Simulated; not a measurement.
# S4CoSnCr, r2SCAN: a self-consistent calculation at fixed positions

Program: an electronic-structure code (development build), plane waves with its own PAW datasets. The cell is a known structure type with other elements put in, at an estimated volume. It was generated, and needn't be a real material.

## Input

Lengths are in Å, energies in eV and positions fractional. Keys for the starting density, mixing and convergence are left out.

```yaml
crystal:
  lattice:
    - [3.7786543, 0.0, 0.0]
    - [-1.88932715, 3.27241169, 0.0]
    - [0.0, 0.0, 12.28183301]
  atoms:
    - { symbol: S, position: [0.0, 0.0, 0.342] }
    - { symbol: S, position: [0.3333, 0.6667, 0.102] }
    - { symbol: Co, position: [0.3333, 0.6667, 0.286] }
    - { symbol: Sn, position: [0.3333, 0.6667, 0.804] }
    - { symbol: Cr, position: [0.0, 0.0, 0.537] }
    - { symbol: S, position: [0.6667, 0.3333, 0.923] }
    - { symbol: S, position: [0.3333, 0.6667, 0.611] }
kpoints:
  mp_grid: { grid: [6, 6, 2], shift: [0.0, 0.0, 0.0] }
magnetization:
  spin_polarized: false
scf:
  occupations: { method: fermi_dirac }
  lower_state_search: "off"
hamiltonian:
  pseudopotentials: { kind: paw }
  xc: r2scan
basis:
  ecutwfc: 500
```

## Result

- Free energy: -18174.4432 eV per cell, -2596.3490 eV per atom (its zero depends on the PAW datasets)
- Energy extrapolated to zero smearing: -18174.2989 eV per cell
- Valence electrons: 69
- k-points at the start of the run: 26
- Spin: not polarised

Electrons near each atom are the smooth valence density's integral over a sphere (radii in Å: S 1.32, Co 1.39, Sn 1.40, Cr 1.40). The spheres may overlap, only waves up to 11 Å⁻¹ are summed, and the values aren't ionic charges.

| Atom | Electrons |
|---|---|
| S 1 | 5.42 |
| S 2 | 5.00 |
| Co 3 | 16.67 |
| Sn 4 | 12.25 |
| Cr 5 | 13.27 |
| S 6 | 5.17 |
| S 7 | 5.55 |

Long-wave Fourier components of the smooth valence density, as its integral over the cell times exp(-iG·r), in electrons:

| h k l | d, Å | Re | Im |
|---|---|---|---|
| 0 0 1 | 12.282 | -10.3 | -2.39 |
| 0 0 2 | 6.141 | -9.05 | 7.54 |
| 0 0 3 | 4.094 | -3.30 | 15.7 |
| 0 1 0 | 3.272 | -2.47 | 21.4 |
| 1 0 0 | 3.272 | -2.47 | -21.4 |
| 1 -1 0 | 3.272 | -2.49 | 21.4 |
| 0 1 1 | 3.162 | -7.21 | -0.80 |
| 0 1 -1 | 3.162 | -17.1 | -3.57 |
| 1 0 1 | 3.162 | -17.1 | 3.57 |
| 1 0 -1 | 3.162 | -7.21 | 0.80 |
| 1 -1 1 | 3.162 | -7.21 | -0.79 |
| 1 -1 -1 | 3.162 | -17.1 | -3.57 |
| 0 0 4 | 3.071 | 7.43 | -27.5 |
| 0 1 2 | 2.888 | 11.5 | -20.8 |

This state isn't known to be the ground state.
